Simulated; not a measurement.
# Zn2Fe2Sb2, a composed functional: a self-consistent calculation at fixed positions

Program: an electronic-structure code (development build), plane waves with its own PAW datasets. The cell is strained, with displaced atoms. It was generated, and needn't be a real material.

## Input

Lengths are in Å, energies in eV and positions fractional. Keys for the starting density, mixing and convergence are left out.

```yaml
crystal:
  lattice:
    - [-2.674117, -0.006559, 2.670629]
    - [2.666726, 0.11419, 2.663238]
    - [0.120749, 5.680404, 0.107631]
  atoms:
    - { symbol: Zn, position: [0.942714, 0.534137, 0.747007] }
    - { symbol: Zn, position: [0.543862, 0.943147, 0.272312] }
    - { symbol: Fe, position: [0.0101, 0.511919, 0.226388] }
    - { symbol: Fe, position: [0.536366, 0.943977, 0.753841] }
    - { symbol: Sb, position: [0.959562, 0.992672, 0.980228] }
    - { symbol: Sb, position: [0.520038, 0.509891, 0.519087] }
kpoints:
  mp_grid: { grid: [5, 5, 3], shift: [0.5, 0.0, 0.0] }
magnetization:
  spin_polarized: false
scf:
  occupations: { method: fermi_dirac }
  lower_state_search: "off"
hamiltonian:
  pseudopotentials: { kind: paw }
  xc: { exchange: b88, correlation: lyp }
basis:
  ecutwfc: 420
```

## Result

- Free energy: -28622.1555 eV per cell, -4770.3593 eV per atom (its zero depends on the PAW datasets)
- Energy extrapolated to zero smearing: -28622.0859 eV per cell
- Valence electrons: 86
- k-points at the start of the run: 38
- Spin: not polarised

Electrons near each atom are the smooth valence density's integral over a sphere (radii in Å: Zn 1.40, Fe 1.40, Sb 1.40). The spheres may overlap, only waves up to 11 Å⁻¹ are summed, and the values aren't ionic charges.

| Atom | Electrons |
|---|---|
| Zn 1 | 12.77 |
| Zn 2 | 12.31 |
| Fe 3 | 16.38 |
| Fe 4 | 17.13 |
| Sb 5 | 14.36 |
| Sb 6 | 14.44 |

Long-wave Fourier components of the smooth valence density, as its integral over the cell times exp(-iG·r), in electrons:

| h k l | d, Å | Re | Im |
|---|---|---|---|
| 0 0 1 | 5.673 | 0.79 | 3.35 |
| 1 0 0 | 3.779 | -0.22 | 12.1 |
| 0 1 0 | 3.764 | -1.08 | 11.9 |
| 0 1 1 | 3.225 | 14.0 | 6.18 |
| 1 0 -1 | 3.150 | 25.2 | 7.73 |
| 1 0 1 | 3.140 | 15.9 | -6.28 |
| 0 1 -1 | 3.055 | 17.6 | -6.76 |
| 0 0 2 | 2.836 | -21.4 | -0.72 |
| 1 -1 0 | 2.668 | -16.7 | 7.36 |
| 1 1 0 | 2.665 | -21.4 | -0.74 |
| 1 -1 -1 | 2.457 | -3.42 | -1.47 |
| 1 1 1 | 2.450 | 2.23 | 5.44 |
| 1 1 -1 | 2.377 | -3.64 | 2.29 |
| 1 -1 1 | 2.375 | 1.62 | 4.42 |

This state isn't known to be the ground state.
